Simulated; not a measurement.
# Sr2F8Cu2, r2SCAN +U: a self-consistent calculation at fixed positions

Program: an electronic-structure code (development build), plane waves with its own PAW datasets. The cell is a slab in vacuum. It was generated, and needn't be a real material.

## Input

Lengths are in Å, energies in eV and positions fractional. Keys for the starting density, mixing and convergence are left out.

```yaml
crystal:
  lattice:
    - [5.544994, 0.0, 0.0]
    - [-0.098899, 5.524466, 0.0]
    - [0.0, 0.0, 16.395182]
  atoms:
    - { symbol: Sr, position: [0.316124, 0.694879, 0.040274] }
    - { symbol: Sr, position: [0.833079, 0.200408, 0.040054] }
    - { symbol: F, position: [0.968773, 0.855662, 0.122867] }
    - { symbol: F, position: [0.456739, 0.987793, 0.136177] }
    - { symbol: F, position: [0.616186, 0.564534, 0.129132] }
    - { symbol: F, position: [0.143631, 0.331524, 0.116919] }
    - { symbol: F, position: [0.132182, 0.316776, 0.287647] }
    - { symbol: F, position: [0.658519, 0.530197, 0.275155] }
    - { symbol: F, position: [0.477817, 0.028609, 0.281034] }
    - { symbol: F, position: [0.981485, 0.866155, 0.264637] }
    - { symbol: Cu, position: [0.798625, 0.714195, 0.202278] }
    - { symbol: Cu, position: [0.295097, 0.22769, 0.20686] }
kpoints:
  mp_grid: { grid: [3, 3, 1], shift: [0.0, 0.5, 0.0] }
magnetization:
  spin_polarized: false
scf:
  occupations: { method: fermi_dirac }
  lower_state_search: "off"
hamiltonian:
  pseudopotentials: { kind: paw }
  xc: r2scan
  hubbard: { projectors: atomic, sites: [{ species: Cu, l: d, u_eff: 5.2 }] }
basis:
  ecutwfc: 500
```

## Result

- Free energy: -26847.1808 eV per cell, -2237.2651 eV per atom (its zero depends on the PAW datasets)
- Energy extrapolated to zero smearing: -26847.0835 eV per cell
- Valence electrons: 114
- k-points at the start of the run: 5
- Spin: not polarised

Electrons near each atom are the smooth valence density's integral over a sphere (radii in Å: Sr 1.40, F 0.96, Cu 1.40). The spheres may overlap, only waves up to 11 Å⁻¹ are summed, and the values aren't ionic charges.

| Atom | Electrons |
|---|---|
| Sr 1 | 8.02 |
| Sr 2 | 7.99 |
| F 3 | 6.78 |
| F 4 | 6.72 |
| F 5 | 6.79 |
| F 6 | 6.80 |
| F 7 | 6.69 |
| F 8 | 6.65 |
| F 9 | 6.57 |
| F 10 | 6.72 |
| Cu 11 | 20.63 |
| Cu 12 | 19.62 |

Eigenvalues of the Hubbard occupation matrices (for one spin):

- Cu 11 3d: 0.69 0.99 0.99 0.99 0.99
- Cu 12 3d: 0.73 0.99 0.99 0.99 1.00

Long-wave Fourier components of the smooth valence density, as the integral over the cell of the density times exp(-iG·r), in electrons:

| h k l | d, Å | Re | Im |
|---|---|---|---|
| 0 0 1 | 16.395 | 43.5 | -88.2 |
| 0 0 2 | 8.198 | -41.6 | -45.7 |
| 1 0 0 | 5.544 | 1.16 | -1.30 |
| 0 1 0 | 5.524 | 1.47 | 1.16 |
| 0 0 3 | 5.465 | -21.2 | 16.8 |
| 1 0 1 | 5.252 | 0.66 | -0.83 |
| 1 0 -1 | 5.252 | 1.70 | -0.43 |
| 0 1 1 | 5.235 | 0.68 | 1.26 |
| 0 1 -1 | 5.235 | -0.78 | 4.50 |
| 1 0 2 | 4.592 | 1.18 | -1.33 |
| 1 0 -2 | 4.592 | 1.21 | -0.54 |
| 0 1 2 | 4.581 | 3.32 | 0.21 |
| 0 1 -2 | 4.581 | -6.65 | 0.79 |
| 0 0 4 | 4.099 | 14.1 | 3.97 |

This state isn't known to be the ground state.
